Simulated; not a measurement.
# Ag2La, PBE: a self-consistent calculation at fixed positions

Program: an electronic-structure code (development build), plane waves with its own PAW datasets. The cell is a crystal's, with a point defect. It was generated, and needn't be a real material.

## Input

Lengths are in Å, energies in eV and positions fractional. Keys for the starting density, mixing and convergence are left out.

```yaml
crystal:
  lattice:
    - [7.454244, 0.000633, 0.000905]
    - [0.000316, 3.735841, 0.006553]
    - [0.000452, 0.006553, 3.733945]
  atoms:
    - { symbol: Ag, position: [0.986332, 0.988026, 0.034421] }
    - { symbol: Ag, position: [0.511669, 0.030203, 0.021286] }
    - { symbol: La, position: [0.778749, 0.479621, 0.492814] }
kpoints:
  mp_grid: { grid: [3, 5, 5], shift: [0.5, 0.0, 0.0] }
magnetization:
  spin_polarized: false
scf:
  occupations: { method: fermi_dirac }
  lower_state_search: "off"
hamiltonian:
  pseudopotentials: { kind: paw }
  xc: pbe
basis:
  ecutwfc: 420
```

## Result

- Free energy: -21430.4183 eV per cell, -7143.4728 eV per atom (its zero depends on the PAW datasets)
- Energy extrapolated to zero smearing: -21430.3652 eV per cell
- Valence electrons: 49
- k-points at the start of the run: 38
- Spin: not polarised

Electrons near each atom are the smooth valence density's integral over a sphere (radii in Å: Ag 1.40, La 1.40). The spheres may overlap, only waves up to 11 Å⁻¹ are summed, and the values aren't ionic charges.

| Atom | Electrons |
|---|---|
| Ag 1 | 18.06 |
| Ag 2 | 17.94 |
| La 3 | 8.23 |

Long-wave Fourier components of the smooth valence density, as its integral over the cell times exp(-iG·r), in electrons:

| h k l | d, Å | Re | Im |
|---|---|---|---|
| 1 0 0 | 7.454 | 1.60 | 11.7 |
| 0 1 0 | 3.736 | 23.2 | -2.34 |
| 0 0 1 | 3.734 | 23.0 | -5.28 |
| 2 0 0 | 3.727 | 23.3 | 2.30 |
| 1 1 0 | 3.340 | 0.05 | 1.18 |
| 1 -1 0 | 3.340 | -1.35 | -5.76 |
| 1 0 1 | 3.339 | -0.45 | -3.48 |
| 1 0 -1 | 3.338 | -1.68 | -1.20 |
| 0 1 1 | 2.646 | 25.1 | -4.71 |
| 2 1 0 | 2.639 | 24.8 | -1.72 |
| 2 -1 0 | 2.638 | 25.5 | 0.10 |
| 2 0 1 | 2.638 | 25.3 | -4.66 |
| 2 0 -1 | 2.638 | 24.8 | 2.91 |
| 0 1 -1 | 2.636 | 25.3 | 2.88 |

This state isn't known to be the ground state.
